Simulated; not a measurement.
# Mo4Li4S8, r2SCAN: a self-consistent calculation at fixed positions

Program: an electronic-structure code (development build), plane waves with its own PAW datasets. The cell is strained, with displaced atoms. It was generated, and needn't be a real material.

## Input

Lengths are in Å, energies in eV and positions fractional. Keys for the starting density, mixing and convergence are left out.

```yaml
crystal:
  lattice:
    - [3.858509, 5.658691, 0.006313]
    - [-3.278595, 5.658466, 0.001675]
    - [0.108143, 0.245037, 6.409989]
  atoms:
    - { symbol: Mo, position: [0.510528, 0.228012, 0.502905] }
    - { symbol: Mo, position: [0.508972, 0.75388, 0.47777] }
    - { symbol: Li, position: [0.012853, 0.711521, 0.015378] }
    - { symbol: Li, position: [0.961996, 0.283568, 0.969478] }
    - { symbol: Mo, position: [0.908394, 0.815075, 0.487813] }
    - { symbol: Mo, position: [0.07402, 0.211561, 0.49267] }
    - { symbol: S, position: [0.117894, 0.423562, 0.756646] }
    - { symbol: S, position: [0.901332, 0.560702, 0.248808] }
    - { symbol: S, position: [0.671079, 0.884477, 0.779003] }
    - { symbol: S, position: [0.318494, 0.106091, 0.217868] }
    - { symbol: S, position: [0.132963, 0.882561, 0.773748] }
    - { symbol: S, position: [0.853339, 0.127973, 0.225952] }
    - { symbol: S, position: [0.687565, 0.377591, 0.750455] }
    - { symbol: S, position: [0.30169, 0.617053, 0.26165] }
    - { symbol: Li, position: [0.534687, 0.207187, 0.996027] }
    - { symbol: Li, position: [0.470894, 0.79575, 0.994546] }
kpoints:
  mp_grid: { grid: [3, 3, 3], shift: [0.0, 0.5, 0.5] }
magnetization:
  spin_polarized: false
scf:
  occupations: { method: fermi_dirac }
  lower_state_search: "off"
hamiltonian:
  pseudopotentials: { kind: paw }
  xc: r2scan
basis:
  ecutwfc: 500
```

## Result

- Free energy: -27948.4392 eV per cell, -1746.7774 eV per atom (its zero depends on the PAW datasets)
- Energy extrapolated to zero smearing: -27948.3902 eV per cell
- Valence electrons: 116
- k-points at the start of the run: 14
- Spin: not polarised

Electrons near each atom are the smooth valence density's integral over a sphere (radii in Å: Mo 1.40, Li 1.40, S 1.32). The spheres may overlap, only waves up to 11 Å⁻¹ are summed, and the values aren't ionic charges.

| Atom | Electrons |
|---|---|
| Mo 1 | 12.33 |
| Mo 2 | 12.31 |
| Li 3 | 3.47 |
| Li 4 | 3.52 |
| Mo 5 | 12.64 |
| Mo 6 | 12.64 |
| S 7 | 5.48 |
| S 8 | 5.56 |
| S 9 | 5.54 |
| S 10 | 5.55 |
| S 11 | 5.34 |
| S 12 | 5.43 |
| S 13 | 5.40 |
| S 14 | 5.38 |
| Li 15 | 3.01 |
| Li 16 | 3.05 |

Long-wave Fourier components of the smooth valence density, as the integral over the cell of the density times exp(-iG·r), in electrons:

| h k l | d, Å | Re | Im |
|---|---|---|---|
| 0 0 1 | 6.410 | -34.4 | -2.44 |
| 1 0 0 | 6.172 | 2.98 | 2.59 |
| 0 1 0 | 5.896 | 8.16 | -1.11 |
| 1 1 0 | 5.654 | -6.88 | 0.20 |
| 1 0 1 | 4.525 | -0.28 | -1.99 |
| 1 0 -1 | 4.371 | 6.30 | -1.41 |
| 0 1 1 | 4.356 | -5.18 | 0.09 |
| 1 1 1 | 4.324 | 3.01 | -0.01 |
| 0 1 -1 | 4.324 | -6.73 | 0.38 |
| 1 1 -1 | 4.161 | 5.49 | -0.81 |
| 1 -1 0 | 3.563 | 3.74 | 2.25 |
| 2 1 0 | 3.404 | -9.52 | 0.24 |
| 1 2 0 | 3.265 | -1.00 | 1.36 |
| 0 0 2 | 3.205 | 16.8 | 5.19 |

This state isn't known to be the ground state.
